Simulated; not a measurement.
# Fe2Cr4H8, r2SCAN: a self-consistent calculation at fixed positions

Program: an electronic-structure code (development build), plane waves with its own PAW datasets. The cell is a known structure type with other elements put in, at an estimated volume. It was generated, and needn't be a real material.

## Input

Lengths are in Å, energies in eV and positions fractional. Keys for the starting density, mixing and convergence are left out.

```yaml
crystal:
  lattice:
    - [0.0, 4.055264, 4.055264]
    - [4.055264, 0.0, 4.055264]
    - [4.055264, 4.055264, 0.0]
  atoms:
    - { symbol: Fe, position: [0.125, 0.125, 0.125] }
    - { symbol: Fe, position: [0.875, 0.875, 0.875] }
    - { symbol: Cr, position: [0.5, 0.5, 0.5] }
    - { symbol: Cr, position: [0.0, 0.5, 0.5] }
    - { symbol: Cr, position: [0.5, 0.5, 0.0] }
    - { symbol: Cr, position: [0.5, 0.0, 0.5] }
    - { symbol: H, position: [0.25954, 0.25954, 0.25954] }
    - { symbol: H, position: [0.27862, 0.74046, 0.74046] }
    - { symbol: H, position: [0.25954, 0.25954, 0.72138] }
    - { symbol: H, position: [0.74046, 0.27862, 0.74046] }
    - { symbol: H, position: [0.72138, 0.25954, 0.25954] }
    - { symbol: H, position: [0.74046, 0.74046, 0.74046] }
    - { symbol: H, position: [0.25954, 0.72138, 0.25954] }
    - { symbol: H, position: [0.74046, 0.74046, 0.27862] }
kpoints:
  mp_grid: { grid: [4, 4, 4], shift: [0.0, 0.0, 0.0] }
magnetization:
  spin_polarized: false
scf:
  occupations: { method: cold, width: 0.0134 }
  lower_state_search: "off"
hamiltonian:
  pseudopotentials: { kind: paw }
  xc: r2scan
basis:
  ecutwfc: 500
```

## Result

- Free energy: -22618.5128 eV per cell, -1615.6081 eV per atom (its zero depends on the PAW datasets)
- Energy extrapolated to zero smearing: -22618.5127 eV per cell
- Valence electrons: 96
- k-points at the start of the run: 8
- Spin: not polarised

Electrons near each atom are the smooth valence density's integral over a sphere (radii in Å: Fe 1.40, Cr 1.40, H 0.66). The spheres may overlap, only waves up to 11 Å⁻¹ are summed, and the values aren't ionic charges.

| Atom | Electrons |
|---|---|
| Fe 1 | 15.18 |
| Fe 2 | 15.18 |
| Cr 3 | 13.17 |
| Cr 4 | 13.17 |
| Cr 5 | 13.17 |
| Cr 6 | 13.17 |
| H 7 | 0.67 |
| H 8 | 0.67 |
| H 9 | 0.67 |
| H 10 | 0.67 |
| H 11 | 0.67 |
| H 12 | 0.67 |
| H 13 | 0.67 |
| H 14 | 0.67 |

Long-wave Fourier components of the smooth valence density, as its integral over the cell times exp(-iG·r), in electrons:

| h k l | d, Å | Re | Im |
|---|---|---|---|
| 0 0 1 | 4.683 | -4.41 | 0.00 |
| 0 1 0 | 4.683 | -4.41 | 0.00 |
| 1 0 0 | 4.683 | -4.41 | 0.00 |
| 1 1 1 | 4.683 | 4.41 | 0.00 |
| 0 1 -1 | 2.868 | 22.4 | 0.00 |
| 1 0 -1 | 2.868 | 22.4 | 0.00 |
| 1 1 2 | 2.868 | -22.4 | 0.00 |
| 1 2 1 | 2.868 | -22.4 | 0.00 |
| 1 -1 0 | 2.868 | 22.4 | 0.00 |
| 2 1 1 | 2.868 | -22.4 | 0.00 |
| 0 1 2 | 2.445 | -29.9 | 0.00 |
| 0 2 1 | 2.445 | -29.9 | 0.00 |
| 1 0 2 | 2.445 | -29.9 | 0.00 |
| 1 1 -1 | 2.445 | 29.9 | 0.00 |

This state isn't known to be the ground state.
